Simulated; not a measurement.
# NiRhTa2Te2, PBE: a self-consistent calculation at fixed positions

Program: an electronic-structure code (development build), plane waves with its own PAW datasets. The cell is a crystal's, with a point defect. It was generated, and needn't be a real material.

## Input

Lengths are in Å, energies in eV and positions fractional. Keys for the starting density, mixing and convergence are left out.

```yaml
crystal:
  lattice:
    - [2.038699, 3.53329, -0.002971]
    - [-2.031451, 3.529105, -0.002794]
    - [-0.000393, -0.007425, 9.113245]
  atoms:
    - { symbol: Ni, position: [0.3442, 0.347362, 0.749178] }
    - { symbol: Rh, position: [0.68474, 0.662847, 0.249749] }
    - { symbol: Ta, position: [0.989505, 0.005222, 0.992972] }
    - { symbol: Ta, position: [0.98471, 0.0106, 0.501717] }
    - { symbol: Te, position: [0.336882, 0.321621, 0.253125] }
    - { symbol: Te, position: [0.66645, 0.688978, 0.74948] }
kpoints:
  mp_grid: { grid: [5, 5, 2], shift: [0.0, 0.0, 0.0] }
magnetization:
  spin_polarized: false
scf:
  occupations: { method: fermi_dirac }
  lower_state_search: "off"
hamiltonian:
  pseudopotentials: { kind: paw }
  xc: pbe
basis:
  ecutwfc: 420
```

## Result

- Free energy: -46062.1555 eV per cell, -7677.0259 eV per atom (its zero depends on the PAW datasets)
- Energy extrapolated to zero smearing: -46062.0668 eV per cell
- Valence electrons: 93
- k-points at the start of the run: 26
- Spin: not polarised

Electrons near each atom are the smooth valence density's integral over a sphere (radii in Å: Ni 1.38, Rh 1.40, Ta 1.40, Te 1.40). The spheres may overlap, only waves up to 11 Å⁻¹ are summed, and the values aren't ionic charges.

| Atom | Electrons |
|---|---|
| Ni 1 | 18.00 |
| Rh 2 | 16.77 |
| Ta 3 | 10.66 |
| Ta 4 | 10.67 |
| Te 5 | 14.59 |
| Te 6 | 14.32 |

Long-wave Fourier components of the smooth valence density, as its integral over the cell times exp(-iG·r), in electrons:

| h k l | d, Å | Re | Im |
|---|---|---|---|
| 0 0 1 | 9.113 | -0.41 | 1.93 |
| 0 0 2 | 4.557 | -35.5 | 0.82 |
| 1 1 0 | 3.531 | -9.33 | 4.81 |
| 1 0 0 | 3.530 | -8.68 | 0.35 |
| 0 1 0 | 3.523 | -8.13 | -2.11 |
| 1 1 -1 | 3.295 | 6.51 | -1.41 |
| 1 0 -1 | 3.292 | -4.93 | 2.80 |
| 1 1 1 | 3.291 | -6.25 | 1.01 |
| 1 0 1 | 3.290 | 5.24 | -2.80 |
| 0 1 -1 | 3.287 | -3.02 | 1.64 |
| 0 1 1 | 3.285 | 3.28 | -0.70 |
| 0 0 3 | 3.038 | 0.76 | -1.85 |
| 1 1 -2 | 2.793 | 32.6 | -4.40 |
| 1 0 -2 | 2.792 | 31.7 | 2.18 |

This state isn't known to be the ground state.
